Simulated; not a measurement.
# Pd2H8Rb4, r2SCAN: a self-consistent calculation at fixed positions

Program: an electronic-structure code (development build), plane waves with its own PAW datasets. The cell is strained, with displaced atoms. It was generated, and needn't be a real material.

## Input

Lengths are in Å, energies in eV and positions fractional. Keys for the starting density, mixing and convergence are left out.

```yaml
crystal:
  lattice:
    - [5.832436, -0.021611, -0.001593]
    - [-0.021611, 5.925457, -0.028699]
    - [-0.002323, -0.041839, 8.510759]
  atoms:
    - { symbol: Pd, position: [0.9987, 0.998729, 0.001712] }
    - { symbol: Pd, position: [0.497372, 0.507603, 0.501932] }
    - { symbol: H, position: [0.200815, 0.20235, 0.999383] }
    - { symbol: H, position: [0.29535, 0.700249, 0.499068] }
    - { symbol: H, position: [0.801309, 0.803256, 0.998246] }
    - { symbol: H, position: [0.701011, 0.298924, 0.500152] }
    - { symbol: H, position: [0.995813, 0.002622, 0.198045] }
    - { symbol: H, position: [0.503691, 0.500176, 0.69544] }
    - { symbol: H, position: [0.499386, 0.49914, 0.29907] }
    - { symbol: H, position: [0.002982, 0.001974, 0.801941] }
    - { symbol: Rb, position: [0.998074, 0.502518, 0.250376] }
    - { symbol: Rb, position: [0.995917, 0.498169, 0.748087] }
    - { symbol: Rb, position: [0.496748, 0.001926, 0.248308] }
    - { symbol: Rb, position: [0.502749, 0.992057, 0.748685] }
kpoints:
  mp_grid: { grid: [3, 3, 2], shift: [0.5, 0.0, 0.5] }
magnetization:
  spin_polarized: false
scf:
  occupations: { method: fermi_dirac }
  lower_state_search: "off"
hamiltonian:
  pseudopotentials: { kind: paw }
  xc: r2scan
basis:
  ecutwfc: 500
```

## Result

- Free energy: -27215.7637 eV per cell, -1943.9831 eV per atom (its zero depends on the PAW datasets)
- Energy extrapolated to zero smearing: -27215.7637 eV per cell
- Valence electrons: 80
- k-points at the start of the run: 9
- Spin: not polarised

Electrons near each atom are the smooth valence density's integral over a sphere (radii in Å: Pd 1.40, H 0.66, Rb 1.40). The spheres may overlap, only waves up to 11 Å⁻¹ are summed, and the values aren't ionic charges.

| Atom | Electrons |
|---|---|
| Pd 1 | 17.64 |
| Pd 2 | 17.60 |
| H 3 | 0.67 |
| H 4 | 0.68 |
| H 5 | 0.69 |
| H 6 | 0.66 |
| H 7 | 0.68 |
| H 8 | 0.68 |
| H 9 | 0.66 |
| H 10 | 0.66 |
| Rb 11 | 7.46 |
| Rb 12 | 7.46 |
| Rb 13 | 7.46 |
| Rb 14 | 7.46 |

Long-wave Fourier components of the smooth valence density, as its integral over the cell times exp(-iG·r), in electrons:

| h k l | d, Å | Re | Im |
|---|---|---|---|
| 0 0 1 | 8.511 | -0.09 | 0.01 |
| 0 1 0 | 5.925 | 0.02 | 1.14 |
| 1 0 0 | 5.832 | 0.04 | 0.12 |
| 0 1 -1 | 4.885 | 33.1 | -0.30 |
| 0 1 1 | 4.841 | 32.5 | -0.95 |
| 1 0 -1 | 4.812 | 32.8 | 0.68 |
| 1 0 1 | 4.810 | 32.2 | 0.04 |
| 0 0 2 | 4.255 | 5.91 | -1.03 |
| 1 -1 0 | 4.172 | 9.33 | 0.91 |
| 1 1 0 | 4.141 | 9.37 | -0.61 |
| 1 -1 1 | 3.756 | 2.79 | -0.80 |
| 1 -1 -1 | 3.736 | 3.89 | -0.86 |
| 1 1 -1 | 3.735 | -3.55 | 0.67 |
| 1 1 1 | 3.713 | -2.74 | 0.66 |

This state isn't known to be the ground state.
